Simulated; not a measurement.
# Cs3, a composed functional: a self-consistent calculation at fixed positions

Program: an electronic-structure code (development build), plane waves with its own PAW datasets. The system is an isolated atom, molecule or cluster in a periodic box.

## Input

Lengths are in Å, energies in eV and positions fractional. Keys for the starting density, mixing and convergence are left out.

```yaml
crystal:
  lattice:
    - [16.269488, 0.0, 0.0]
    - [0.0, 16.269488, 0.0]
    - [0.0, 0.0, 16.269488]
  atoms:
    - { symbol: Cs, position: [0.5, 0.5, 0.5] }
    - { symbol: Cs, position: [0.724374383, 0.5, 0.5] }
    - { symbol: Cs, position: [0.5, 0.724374383, 0.5] }
kpoints:
  mp_grid: { grid: [1, 1, 1], shift: [0.0, 0.0, 0.0] }
magnetization:
  spin_polarized: true
scf:
  occupations: { method: fermi_dirac, width: 0.038 }
hamiltonian:
  pseudopotentials: { kind: paw }
  xc: { exchange: { rpbe: 0.71, pbe: 0.29 }, correlation: pbe }
basis:
  ecutwfc: 420
```

## Result

- Free energy: -17030.6679 eV per cell, -5676.8893 eV per atom (its zero depends on the PAW datasets)
- Energy extrapolated to zero smearing: -17030.6441 eV per cell
- Valence electrons: 27
- k-points at the start of the run: 1 (the crystal's symmetry wasn't imposed)
- Spin: collinear
- Total spin moment of the cell: about 1.0 μB

Electrons near each atom are the smooth valence density's integral over a sphere (radii in Å: Cs 1.40). The spheres may overlap, only waves up to 11 Å⁻¹ are summed, and the values aren't ionic charges. The spin moments are the program's own, from other spheres that don't overlap.

| Atom | Electrons | Spin moment, μB |
|---|---|---|
| Cs 1 | 6.68 | 0.07 |
| Cs 2 | 6.67 | 0.05 |
| Cs 3 | 6.67 | 0.05 |

Long-wave Fourier components of the smooth valence density, as its integral over the cell times exp(-iG·r), in electrons:

| h k l | d, Å | Re | Im |
|---|---|---|---|
| 0 0 1 | 16.270 | -25.6 | 0.00 |
| 0 1 0 | 16.270 | -18.5 | 8.48 |
| 1 0 0 | 16.270 | -18.5 | 8.48 |
| 0 1 1 | 11.504 | 17.7 | -8.07 |
| 0 1 -1 | 11.504 | 17.7 | -8.07 |
| 1 0 1 | 11.504 | 17.7 | -8.07 |
| 1 0 -1 | 11.504 | 17.7 | -8.07 |
| 1 1 0 | 11.504 | 10.9 | -16.0 |
| 1 -1 0 | 11.504 | 11.0 | 0.00 |
| 1 1 1 | 9.393 | -10.4 | 15.3 |
| 1 1 -1 | 9.393 | -10.4 | 15.3 |
| 1 -1 1 | 9.393 | -10.4 | 0.00 |
| 1 -1 -1 | 9.393 | -10.4 | 0.00 |
| 0 0 2 | 8.135 | 22.4 | 0.00 |

This state isn't known to be the ground state.
